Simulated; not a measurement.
# TmO, PBE: a self-consistent calculation at fixed positions

Program: an electronic-structure code (development build), plane waves with its own PAW datasets. The cell is a known structure type with other elements put in, then strained and with its atoms displaced. It was generated, and needn't be a real material.

## Input

Lengths are in Å, energies in eV and positions fractional. Keys for the starting density, mixing and convergence are left out.

```yaml
crystal:
  lattice:
    - [-0.071886, 2.411744, 2.307568]
    - [2.297534, -0.082343, 2.318026]
    - [2.284212, 2.408879, -0.069021]
  atoms:
    - { symbol: Tm, position: [0.994517, 0.062812, 0.951028] }
    - { symbol: O, position: [0.513727, 0.512838, 0.464528] }
kpoints:
  mp_grid: { grid: [6, 6, 6], shift: [0.0, 0.5, 0.0] }
magnetization:
  spin_polarized: false
scf:
  occupations: { method: fermi_dirac }
  lower_state_search: "off"
hamiltonian:
  pseudopotentials: { kind: paw }
  xc: pbe
basis:
  ecutwfc: 420
```

## Result

- Free energy: -13482.0135 eV per cell, -6741.0067 eV per atom (its zero depends on the PAW datasets)
- Energy extrapolated to zero smearing: -13481.8554 eV per cell
- Valence electrons: 29
- k-points at the start of the run: 108
- Spin: not polarised

Electrons near each atom are the smooth valence density's integral over a sphere (radii in Å: Tm 1.40, O 0.95). The spheres may overlap, only waves up to 11 Å⁻¹ are summed, and the values aren't ionic charges.

| Atom | Electrons |
|---|---|
| Tm 1 | 21.17 |
| O 2 | 5.70 |

Long-wave Fourier components of the smooth valence density, as its integral over the cell times exp(-iG·r), in electrons:

| h k l | d, Å | Re | Im |
|---|---|---|---|
| 0 1 0 | 2.778 | 9.71 | -5.47 |
| 1 0 0 | 2.766 | 10.8 | 0.89 |
| 0 0 1 | 2.761 | 10.2 | 3.62 |
| 1 1 1 | 2.655 | 10.6 | -1.00 |
| 1 0 1 | 2.449 | 16.9 | 5.18 |
| 1 1 0 | 2.346 | 16.2 | -5.34 |
| 0 1 1 | 2.325 | 16.9 | -0.63 |
| 0 1 -1 | 1.724 | 9.79 | -7.07 |
| 1 -1 0 | 1.718 | 11.3 | 4.05 |
| 1 0 -1 | 1.673 | 11.3 | -3.24 |
| 2 1 1 | 1.666 | 11.7 | -0.23 |
| 1 1 2 | 1.657 | 11.2 | 2.97 |
| 1 2 1 | 1.630 | 10.4 | -4.00 |
| 1 -1 1 | 1.490 | 4.29 | 5.05 |

This state isn't known to be the ground state.
